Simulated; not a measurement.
# P8W4, PBE: a self-consistent calculation at fixed positions

Program: an electronic-structure code (development build), plane waves with its own PAW datasets. The cell is strained, with displaced atoms. It was generated, and needn't be a real material.

## Input

Lengths are in Å, energies in eV and positions fractional. Keys for the starting density, mixing and convergence are left out.

```yaml
crystal:
  lattice:
    - [6.348627, -0.154439, -0.03263]
    - [1.7233, -5.545715, -0.022381]
    - [0.025637, -0.012677, -4.987367]
  atoms:
    - { symbol: P, position: [0.225613, 0.126112, 0.876817] }
    - { symbol: P, position: [0.727625, 0.15377, 0.903383] }
    - { symbol: P, position: [0.275201, 0.826032, 0.376496] }
    - { symbol: P, position: [0.810669, 0.842817, 0.356053] }
    - { symbol: P, position: [0.158184, 0.430435, 0.261209] }
    - { symbol: P, position: [0.588034, 0.412747, 0.202389] }
    - { symbol: P, position: [0.394527, 0.595149, 0.682121] }
    - { symbol: P, position: [0.891603, 0.578403, 0.699723] }
    - { symbol: W, position: [0.030547, 0.843507, 0.036427] }
    - { symbol: W, position: [0.54144, 0.828731, 0.973546] }
    - { symbol: W, position: [0.434843, 0.175233, 0.476044] }
    - { symbol: W, position: [0.945286, 0.194886, 0.46112] }
kpoints:
  mp_grid: { grid: [3, 3, 4], shift: [0.5, 0.5, 0.5] }
magnetization:
  spin_polarized: false
scf:
  occupations: { method: fermi_dirac, width: 0.0805 }
hamiltonian:
  pseudopotentials: { kind: paw }
  xc: pbe
basis:
  ecutwfc: 420
```

## Result

- Free energy: -47583.7822 eV per cell, -3965.3152 eV per atom (its zero depends on the PAW datasets)
- Energy extrapolated to zero smearing: -47583.7362 eV per cell
- Valence electrons: 96
- k-points at the start of the run: 18
- Spin: not polarised

Electrons near each atom are the smooth valence density's integral over a sphere (radii in Å: P 1.39, W 1.40). The spheres may overlap, only waves up to 11 Å⁻¹ are summed, and the values aren't ionic charges.

| Atom | Electrons |
|---|---|
| P 1 | 5.10 |
| P 2 | 5.17 |
| P 3 | 5.44 |
| P 4 | 5.44 |
| P 5 | 5.18 |
| P 6 | 5.13 |
| P 7 | 5.06 |
| P 8 | 4.79 |
| W 9 | 13.20 |
| W 10 | 12.78 |
| W 11 | 12.88 |
| W 12 | 12.66 |

Long-wave Fourier components of the smooth valence density, as its integral over the cell times exp(-iG·r), in electrons:

| h k l | d, Å | Re | Im |
|---|---|---|---|
| 1 0 0 | 6.017 | 0.12 | -1.32 |
| 0 1 0 | 5.502 | 16.4 | -0.39 |
| 0 0 1 | 4.987 | -0.96 | -6.04 |
| 1 1 0 | 4.919 | 0.52 | 0.08 |
| 1 0 1 | 3.855 | -1.99 | -1.52 |
| 1 0 -1 | 3.824 | 0.26 | 6.71 |
| 0 1 1 | 3.704 | 1.96 | 22.7 |
| 0 1 -1 | 3.686 | 5.99 | 25.3 |
| 1 -1 0 | 3.536 | 1.32 | 0.06 |
| 1 1 1 | 3.521 | 5.98 | -2.75 |
| 1 1 -1 | 3.483 | -2.29 | 3.82 |
| 2 1 0 | 3.088 | 16.2 | 2.95 |
| 2 0 0 | 3.008 | 18.5 | 4.75 |
| 1 -1 1 | 2.887 | -0.23 | -1.69 |

This state isn't known to be the ground state.
